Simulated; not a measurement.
# Cs2Hg2F6, a composed functional: a self-consistent calculation at fixed positions

Program: an electronic-structure code (development build), plane waves with its own PAW datasets. The cell is a known structure type with other elements put in, at an estimated volume, with no exact symmetry. It was generated, and needn't be a real material.

## Input

Lengths are in Å, energies in eV and positions fractional. Keys for the starting density, mixing and convergence are left out.

```yaml
crystal:
  lattice:
    - [9.26052809, -0.00485875, 0.02369166]
    - [-0.00242937, 4.58457077, 0.00189942]
    - [0.01184533, 0.00189942, 4.56349482]
  atoms:
    - { symbol: Cs, position: [0.993809, 0.00026, 0.965464] }
    - { symbol: Cs, position: [0.49815, 0.014962, 0.973597] }
    - { symbol: Hg, position: [0.245446, 0.478607, 0.492135] }
    - { symbol: Hg, position: [0.744176, 0.51753, 0.492416] }
    - { symbol: F, position: [0.004571, 0.515137, 0.486965] }
    - { symbol: F, position: [0.508293, 0.507431, 0.499407] }
    - { symbol: F, position: [0.253433, 0.030543, 0.518216] }
    - { symbol: F, position: [0.749411, 0.99578, 0.504099] }
    - { symbol: F, position: [0.239496, 0.504416, 0.997076] }
    - { symbol: F, position: [0.752062, 0.512689, 0.98758] }
kpoints:
  mp_grid: { grid: [2, 4, 4], shift: [0.0, 0.0, 0.5] }
magnetization:
  spin_polarized: false
scf:
  occupations: { method: fermi_dirac }
  lower_state_search: "off"
hamiltonian:
  pseudopotentials: { kind: paw }
  xc: { exchange: rpbe, correlation: pbe }
basis:
  ecutwfc: 420
```

## Result

- Free energy: -43881.9613 eV per cell, -4388.1961 eV per atom (its zero depends on the PAW datasets)
- Energy extrapolated to zero smearing: -43881.9609 eV per cell
- Valence electrons: 100
- k-points at the start of the run: 16
- Spin: not polarised

Electrons near each atom are the smooth valence density's integral over a sphere (radii in Å: Cs 1.40, Hg 1.40, F 0.96). The spheres may overlap, only waves up to 11 Å⁻¹ are summed, and the values aren't ionic charges.

| Atom | Electrons |
|---|---|
| Cs 1 | 6.72 |
| Cs 2 | 6.72 |
| Hg 3 | 18.48 |
| Hg 4 | 18.44 |
| F 5 | 6.67 |
| F 6 | 6.68 |
| F 7 | 6.70 |
| F 8 | 6.68 |
| F 9 | 6.67 |
| F 10 | 6.68 |

Long-wave Fourier components of the smooth valence density, as the integral over the cell of the density times exp(-iG·r), in electrons:

| h k l | d, Å | Re | Im |
|---|---|---|---|
| 1 0 0 | 9.260 | 0.24 | 0.40 |
| 2 0 0 | 4.630 | -33.8 | -3.01 |
| 0 1 0 | 4.585 | -33.7 | -0.35 |
| 0 0 1 | 4.563 | -34.0 | 1.48 |
| 1 -1 0 | 4.110 | 4.87 | -0.60 |
| 1 1 0 | 4.107 | -5.87 | 0.75 |
| 1 0 1 | 4.102 | 0.86 | -0.32 |
| 1 0 -1 | 4.085 | 0.63 | 0.17 |
| 2 -1 0 | 3.260 | 21.8 | 2.68 |
| 2 0 1 | 3.259 | 21.7 | 2.94 |
| 2 1 0 | 3.256 | 22.0 | 4.92 |
| 2 0 -1 | 3.242 | 22.0 | 1.41 |
| 0 1 1 | 3.236 | 21.8 | 4.05 |
| 0 1 -1 | 3.233 | 21.5 | -2.59 |

This state isn't known to be the ground state.
